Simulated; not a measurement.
# Bi2O2Ca2, PBE: a self-consistent calculation at fixed positions

Program: an electronic-structure code (development build), plane waves with its own PAW datasets. The cell is a known structure type with other elements put in, at an estimated volume. It was generated, and needn't be a real material.

## Input

Lengths are in Å, energies in eV and positions fractional. Keys for the starting density, mixing and convergence are left out.

```yaml
crystal:
  lattice:
    - [3.928338, 0.0, 0.0]
    - [0.0, 3.928338, 0.0]
    - [0.0, 0.0, 7.442636]
  atoms:
    - { symbol: Bi, position: [0.0, 0.5, 0.171] }
    - { symbol: Bi, position: [0.5, 0.0, 0.829] }
    - { symbol: O, position: [0.0, 0.0, 0.0] }
    - { symbol: O, position: [0.5, 0.5, 0.0] }
    - { symbol: Ca, position: [0.0, 0.5, 0.65] }
    - { symbol: Ca, position: [0.5, 0.0, 0.35] }
kpoints:
  mp_grid: { grid: [5, 5, 3], shift: [0.5, 0.5, 0.0] }
magnetization:
  spin_polarized: false
scf:
  occupations: { method: gaussian, width: 0.2876 }
  lower_state_search: "off"
hamiltonian:
  pseudopotentials: { kind: paw }
  xc: pbe
basis:
  ecutwfc: 420
```

## Result

- Free energy: -29557.9245 eV per cell, -4926.3208 eV per atom (its zero depends on the PAW datasets)
- Energy extrapolated to zero smearing: -29557.8207 eV per cell
- Valence electrons: 62
- k-points at the start of the run: 12
- Spin: not polarised

Electrons near each atom are the smooth valence density's integral over a sphere (radii in Å: Bi 1.40, O 0.95, Ca 1.40). The spheres may overlap, only waves up to 11 Å⁻¹ are summed, and the values aren't ionic charges.

| Atom | Electrons |
|---|---|
| Bi 1 | 12.91 |
| Bi 2 | 12.91 |
| O 3 | 5.61 |
| O 4 | 5.61 |
| Ca 5 | 8.58 |
| Ca 6 | 8.58 |

Long-wave Fourier components of the smooth valence density, as its integral over the cell times exp(-iG·r), in electrons:

| h k l | d, Å | Re | Im |
|---|---|---|---|
| 0 0 1 | 7.443 | 13.6 | 0.00 |
| 0 0 2 | 3.721 | -4.73 | 0.00 |
| 0 1 1 | 3.474 | 0.00 | 5.86 |
| 0 1 -1 | 3.474 | 0.00 | -5.86 |
| 1 0 1 | 3.474 | 0.00 | -5.86 |
| 1 0 -1 | 3.474 | 0.00 | 5.86 |
| 1 1 0 | 2.778 | -16.2 | 0.00 |
| 1 -1 0 | 2.778 | -16.2 | 0.00 |
| 0 1 2 | 2.702 | 0.00 | 21.4 |
| 0 1 -2 | 2.702 | 0.00 | -21.4 |
| 1 0 2 | 2.702 | 0.00 | -21.4 |
| 1 0 -2 | 2.702 | 0.00 | 21.4 |
| 1 1 1 | 2.602 | 7.45 | 0.00 |
| 1 1 -1 | 2.602 | 7.45 | 0.00 |

This state isn't known to be the ground state.
